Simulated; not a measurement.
# Sb2Na2, PBE0: a self-consistent calculation at fixed positions

Program: an electronic-structure code (development build), plane waves with its own PAW datasets. The cell is a known structure type with other elements put in, at an estimated volume. It was generated, and needn't be a real material.

## Input

Lengths are in Å, energies in eV and positions fractional. Keys for the starting density, mixing and convergence are left out.

```yaml
crystal:
  lattice:
    - [0.0, 3.693131, 3.693131]
    - [3.693131, 0.0, 3.693131]
    - [3.693131, 3.693131, 0.0]
  atoms:
    - { symbol: Sb, position: [0.5, 0.5, 0.5] }
    - { symbol: Sb, position: [0.75, 0.75, 0.75] }
    - { symbol: Na, position: [0.0, 0.0, 0.0] }
    - { symbol: Na, position: [0.25, 0.25, 0.25] }
kpoints:
  mp_grid: { grid: [3, 3, 3], shift: [0, 0, 0] }
magnetization:
  spin_polarized: false
scf:
  occupations: { method: fermi_dirac }
hamiltonian:
  pseudopotentials: { kind: paw }
  xc: pbe0
basis:
  ecutwfc: 420
```

## Result

The hybrid ran on the mesh above. Its free energy and density were then corrected to a 4×4×4 mesh, by adding the change that a PBE run showed between the two meshes.

- Free energy: -15949.4557 eV per cell, -3987.3639 eV per atom (its zero depends on the PAW datasets)
- Valence electrons: 48
- k-points at the start of the run: 4
- Spin: not polarised

Electrons near each atom are the smooth valence density's integral over a sphere (radii in Å: Sb 1.40, Na 1.40). The spheres may overlap, only waves up to 11 Å⁻¹ are summed, and the values aren't ionic charges.

| Atom | Electrons |
|---|---|
| Sb 1 | 13.01 |
| Sb 2 | 13.01 |
| Na 3 | 8.30 |
| Na 4 | 8.30 |

Long-wave Fourier components of the smooth valence density, as its integral over the cell times exp(-iG·r), in electrons:

| h k l | d, Å | Re | Im |
|---|---|---|---|
| 0 0 1 | 4.264 | -3.77 | 3.77 |
| 0 1 0 | 4.264 | -3.77 | 3.77 |
| 1 0 0 | 4.264 | -3.77 | 3.77 |
| 1 1 1 | 4.264 | -3.77 | -3.77 |
| 0 1 -1 | 2.611 | 28.0 | 0.00 |
| 1 0 -1 | 2.611 | 28.0 | 0.00 |
| 1 1 2 | 2.611 | 28.0 | 0.00 |
| 1 2 1 | 2.611 | 28.0 | 0.00 |
| 1 -1 0 | 2.611 | 28.0 | 0.00 |
| 2 1 1 | 2.611 | 28.0 | 0.00 |
| 0 1 2 | 2.227 | -0.86 | -0.86 |
| 0 2 1 | 2.227 | -0.86 | -0.86 |
| 1 0 2 | 2.227 | -0.86 | -0.86 |
| 1 1 -1 | 2.227 | -0.86 | 0.86 |

This state isn't known to be the ground state.
